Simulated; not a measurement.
# SiV3, r2SCANh: a self-consistent calculation at fixed positions

Program: an electronic-structure code (development build), plane waves with its own PAW datasets. The cell is a known structure type with other elements put in, at an estimated volume. It was generated, and needn't be a real material.

## Input

Lengths are in Å, energies in eV and positions fractional. Keys for the starting density, mixing and convergence are left out.

```yaml
crystal:
  lattice:
    - [4.775205, 0.0, 0.0]
    - [0.0, 4.775205, 0.0]
    - [0.0, 0.0, 4.775205]
  atoms:
    - { symbol: Si, position: [0.0, 0.0, 0.0] }
    - { symbol: V, position: [0.5, 0.0, 0.5], spin: 2.0 }
    - { symbol: V, position: [0.0, 0.5, 0.5], spin: 2.0 }
    - { symbol: V, position: [0.5, 0.5, 0.0], spin: 2.0 }
kpoints:
  mp_grid: { grid: [4, 4, 4], shift: [0, 0, 0] }
magnetization:
  spin_polarized: true
scf:
  occupations: { method: gaussian, width: 0.0345 }
hamiltonian:
  pseudopotentials: { kind: paw }
  xc: r2scanh
basis:
  ecutwfc: 500
```

## Result

- Free energy: -9383.5085 eV per cell, -2345.8771 eV per atom (its zero depends on the PAW datasets)
- Energy extrapolated to zero smearing: -9383.5083 eV per cell
- Valence electrons: 43
- k-points at the start of the run: 10
- Spin: collinear
- Total spin moment of the cell: about 3.0 μB

Electrons near each atom are the smooth valence density's integral over a sphere (radii in Å: Si 1.40, V 1.40). The spheres may overlap, only waves up to 11 Å⁻¹ are summed, and the values aren't ionic charges. The spin moments are the program's own, from other spheres that don't overlap.

| Atom | Electrons | Spin moment, μB |
|---|---|---|
| Si 1 | 2.81 | -0.08 |
| V 2 | 11.46 | -2.88 |
| V 3 | 11.45 | 2.88 |
| V 4 | 11.45 | 2.88 |

Long-wave Fourier components of the smooth valence density, as the integral over the cell of the density times exp(-iG·r), in electrons:

| h k l | d, Å | Re | Im |
|---|---|---|---|
| 0 0 1 | 4.775 | -8.12 | 0.00 |
| 0 1 0 | 4.775 | -8.11 | 0.00 |
| 1 0 0 | 4.775 | -8.12 | 0.00 |
| 0 1 1 | 3.377 | -7.46 | 0.00 |
| 0 1 -1 | 3.377 | -7.46 | 0.00 |
| 1 0 1 | 3.377 | -7.44 | 0.00 |
| 1 0 -1 | 3.377 | -7.44 | 0.00 |
| 1 1 0 | 3.377 | -7.46 | 0.00 |
| 1 -1 0 | 3.377 | -7.46 | 0.00 |
| 1 1 1 | 2.757 | 24.0 | 0.00 |
| 1 1 -1 | 2.757 | 24.0 | 0.00 |
| 1 -1 1 | 2.757 | 24.0 | 0.00 |
| 1 -1 -1 | 2.757 | 24.0 | 0.00 |
| 0 0 2 | 2.388 | 21.1 | 0.00 |

This state isn't known to be the ground state.
